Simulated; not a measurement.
# F6Rb2KCr, r2SCAN: a self-consistent calculation at fixed positions

Program: an electronic-structure code (development build), plane waves with its own PAW datasets. The cell is disordered. It was generated, and needn't be a real material.

## Input

Lengths are in Å, energies in eV and positions fractional. Keys for the starting density, mixing and convergence are left out.

```yaml
crystal:
  lattice:
    - [5.857222, -0.132835, -0.311357]
    - [0.790509, 5.705479, -1.347366]
    - [-1.10169, -0.934469, 6.048192]
  atoms:
    - { symbol: F, position: [0.632555, 0.302568, 0.298352] }
    - { symbol: F, position: [0.87335, 0.283315, 0.852751] }
    - { symbol: F, position: [0.217166, 0.724212, 0.196146] }
    - { symbol: F, position: [0.813738, 0.070891, 0.38746] }
    - { symbol: F, position: [0.515252, 0.030048, 0.239038] }
    - { symbol: F, position: [0.948101, 0.835754, 0.552612] }
    - { symbol: Rb, position: [0.091532, 0.362393, 0.312934] }
    - { symbol: Rb, position: [0.800558, 0.76813, 0.910387] }
    - { symbol: K, position: [0.424351, 0.29231, 0.857451] }
    - { symbol: Cr, position: [0.592544, 0.704574, 0.35935] }
kpoints:
  mp_grid: { grid: [3, 4, 3], shift: [0.5, 0.0, 0.0] }
magnetization:
  spin_polarized: false
scf:
  occupations: { method: fermi_dirac }
  lower_state_search: "off"
hamiltonian:
  pseudopotentials: { kind: paw }
  xc: r2scan
basis:
  ecutwfc: 500
```

## Result

- Free energy: -16335.0839 eV per cell, -1633.5084 eV per atom (its zero depends on the PAW datasets)
- Energy extrapolated to zero smearing: -16334.9547 eV per cell
- Valence electrons: 83
- k-points at the start of the run: 19
- Spin: not polarised

Electrons near each atom are the smooth valence density's integral over a sphere (radii in Å: F 0.96, Rb 1.40, K 1.40, Cr 1.40). The spheres may overlap, only waves up to 11 Å⁻¹ are summed, and the values aren't ionic charges.

| Atom | Electrons |
|---|---|
| F 1 | 6.68 |
| F 2 | 6.68 |
| F 3 | 6.66 |
| F 4 | 6.63 |
| F 5 | 6.70 |
| F 6 | 6.64 |
| Rb 7 | 7.50 |
| Rb 8 | 7.49 |
| K 9 | 7.82 |
| Cr 10 | 12.67 |

Long-wave Fourier components of the smooth valence density, as its integral over the cell times exp(-iG·r), in electrons:

| h k l | d, Å | Re | Im |
|---|---|---|---|
| 1 0 0 | 5.712 | -4.38 | 18.2 |
| 0 0 1 | 5.617 | -6.42 | -22.4 |
| 0 1 0 | 5.442 | 2.36 | 1.43 |
| 0 1 -1 | 4.942 | -11.1 | -5.36 |
| 1 0 -1 | 4.460 | -1.14 | -18.8 |
| 1 1 -1 | 4.190 | 0.63 | 2.21 |
| 1 1 0 | 4.021 | 0.14 | 7.73 |
| 1 -1 0 | 3.864 | 0.76 | 5.89 |
| 1 0 1 | 3.666 | -1.95 | 5.28 |
| 1 -1 1 | 3.405 | 3.14 | 4.89 |
| 0 1 1 | 3.334 | 1.83 | -8.92 |
| 1 -1 -1 | 3.000 | -15.6 | -16.7 |
| 0 1 -2 | 2.995 | -8.33 | 13.8 |
| 1 1 -2 | 2.943 | -7.87 | 6.62 |

This state isn't known to be the ground state.
